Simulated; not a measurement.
# CeNaS2, a composed functional: a self-consistent calculation at fixed positions

Program: an electronic-structure code (development build), plane waves with its own PAW datasets. The cell is a known structure type with other elements put in, at an estimated volume. It was generated, and needn't be a real material.

## Input

Lengths are in Å, energies in eV and positions fractional. Keys for the starting density, mixing and convergence are left out.

```yaml
crystal:
  lattice:
    - [4.035466, 0.0, 0.0]
    - [-2.017733, 3.494818, 0.0]
    - [0.0, -2.329875, 6.862511]
  atoms:
    - { symbol: Ce, position: [0.5, 0.0, 0.5], spin: 1.0 }
    - { symbol: Na, position: [0.0, 0.0, 0.0] }
    - { symbol: S, position: [0.24146, 0.48292, 0.72438] }
    - { symbol: S, position: [0.75854, 0.51708, 0.27562] }
kpoints:
  mp_grid: { grid: [5, 5, 3], shift: [0, 0, 0] }
magnetization:
  spin_polarized: true
scf:
  occupations: { method: fermi_dirac }
hamiltonian:
  pseudopotentials: { kind: paw }
  xc:
    exchange: pbe
    correlation: pbe
    exx: { coeff: 0.131, omega: 0.186 }
basis:
  ecutwfc: 420
```

## Result

- Free energy: -9875.9260 eV per cell, -2468.9815 eV per atom (its zero depends on the PAW datasets)
- Energy extrapolated to zero smearing: -9875.9258 eV per cell
- Valence electrons: 33
- k-points at the start of the run: 24
- Spin: collinear
- Total spin moment of the cell: about 1.0 μB

Electrons near each atom are the smooth valence density's integral over a sphere (radii in Å: Ce 1.40, Na 1.40, S 1.32). The spheres may overlap, only waves up to 11 Å⁻¹ are summed, and the values aren't ionic charges. The spin moments are the program's own, from other spheres that don't overlap.

| Atom | Electrons | Spin moment, μB |
|---|---|---|
| Ce 1 | 9.35 | 0.97 |
| Na 2 | 8.21 | 0.00 |
| S 3 | 5.43 | -0.01 |
| S 4 | 5.43 | -0.01 |

Long-wave Fourier components of the smooth valence density, as its integral over the cell times exp(-iG·r), in electrons:

| h k l | d, Å | Re | Im |
|---|---|---|---|
| 0 0 1 | 6.862 | -3.10 | 0.00 |
| 0 1 -1 | 3.446 | 1.75 | 0.00 |
| 1 0 0 | 3.446 | 1.75 | 0.00 |
| 1 -1 0 | 3.446 | 1.75 | 0.00 |
| 0 0 2 | 3.431 | 6.35 | 0.00 |
| 0 1 0 | 3.309 | 5.98 | 0.00 |
| 1 0 -1 | 3.309 | 5.98 | 0.00 |
| 1 -1 1 | 3.309 | 5.98 | 0.00 |
| 0 1 -2 | 2.891 | 15.8 | 0.00 |
| 1 0 1 | 2.891 | 15.8 | 0.00 |
| 1 -1 -1 | 2.891 | 15.8 | 0.00 |
| 0 1 1 | 2.664 | 3.78 | 0.00 |
| 1 0 -2 | 2.664 | 3.78 | 0.00 |
| 1 -1 2 | 2.664 | 3.78 | 0.00 |

This state isn't known to be the ground state. An open f shell has many self-consistent states, and a run often ends in a higher one.
